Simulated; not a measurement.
# Ta2Te8, r2SCAN: a self-consistent calculation at fixed positions

Program: an electronic-structure code (development build), plane waves with its own PAW datasets. The cell is strained, with displaced atoms. It was generated, and needn't be a real material.

## Input

Lengths are in Å, energies in eV and positions fractional. Keys for the starting density, mixing and convergence are left out.

```yaml
crystal:
  lattice:
    - [6.53251, -0.032383, 0.0676]
    - [-0.032383, 6.603666, 0.092991]
    - [0.070661, 0.097203, 6.900098]
  atoms:
    - { symbol: Ta, position: [0.003374, 0.008134, 0.229996] }
    - { symbol: Ta, position: [0.992271, 0.006629, 0.7291] }
    - { symbol: Te, position: [0.150384, 0.311368, 0.006858] }
    - { symbol: Te, position: [0.691097, 0.124416, 0.007945] }
    - { symbol: Te, position: [0.846707, 0.672929, 0.995395] }
    - { symbol: Te, position: [0.318751, 0.85803, 0.999729] }
    - { symbol: Te, position: [0.85473, 0.332493, 0.507492] }
    - { symbol: Te, position: [0.342449, 0.141921, 0.497156] }
    - { symbol: Te, position: [0.123473, 0.65116, 0.507469] }
    - { symbol: Te, position: [0.647615, 0.875997, 0.499363] }
kpoints:
  mp_grid: { grid: [3, 3, 3], shift: [0.5, 0.0, 0.5] }
magnetization:
  spin_polarized: false
scf:
  occupations: { method: fermi_dirac, width: 0.0169 }
  lower_state_search: "off"
hamiltonian:
  pseudopotentials: { kind: paw }
  xc: r2scan
basis:
  ecutwfc: 500
```

## Result

- Free energy: -75848.9247 eV per cell, -7584.8925 eV per atom (its zero depends on the PAW datasets)
- Energy extrapolated to zero smearing: -75848.9230 eV per cell
- Valence electrons: 154
- k-points at the start of the run: 14
- Spin: not polarised

Electrons near each atom are the smooth valence density's integral over a sphere (radii in Å: Ta 1.40, Te 1.40). The spheres may overlap, only waves up to 11 Å⁻¹ are summed, and the values aren't ionic charges.

| Atom | Electrons |
|---|---|
| Ta 1 | 11.13 |
| Ta 2 | 11.05 |
| Te 3 | 14.14 |
| Te 4 | 14.18 |
| Te 5 | 14.06 |
| Te 6 | 14.11 |
| Te 7 | 14.16 |
| Te 8 | 14.16 |
| Te 9 | 14.12 |
| Te 10 | 14.15 |

Long-wave Fourier components of the smooth valence density, as the integral over the cell of the density times exp(-iG·r), in electrons:

| h k l | d, Å | Re | Im |
|---|---|---|---|
| 0 0 1 | 6.897 | -0.02 | 0.13 |
| 0 1 0 | 6.601 | 32.6 | -2.39 |
| 1 0 0 | 6.531 | 29.7 | 1.54 |
| 0 1 1 | 4.838 | 1.44 | 0.84 |
| 1 0 1 | 4.792 | 1.52 | 0.68 |
| 0 1 -1 | 4.703 | 4.34 | 3.23 |
| 1 0 -1 | 4.694 | 3.48 | -1.34 |
| 1 -1 0 | 4.667 | -11.2 | 2.74 |
| 1 1 0 | 4.619 | -12.8 | -0.35 |
| 1 1 1 | 3.901 | 3.31 | -2.01 |
| 1 -1 -1 | 3.874 | 6.90 | 2.02 |
| 1 -1 1 | 3.856 | 7.43 | 0.49 |
| 1 1 -1 | 3.778 | 3.93 | -2.90 |
| 0 0 2 | 3.449 | 68.7 | -6.72 |

This state isn't known to be the ground state.
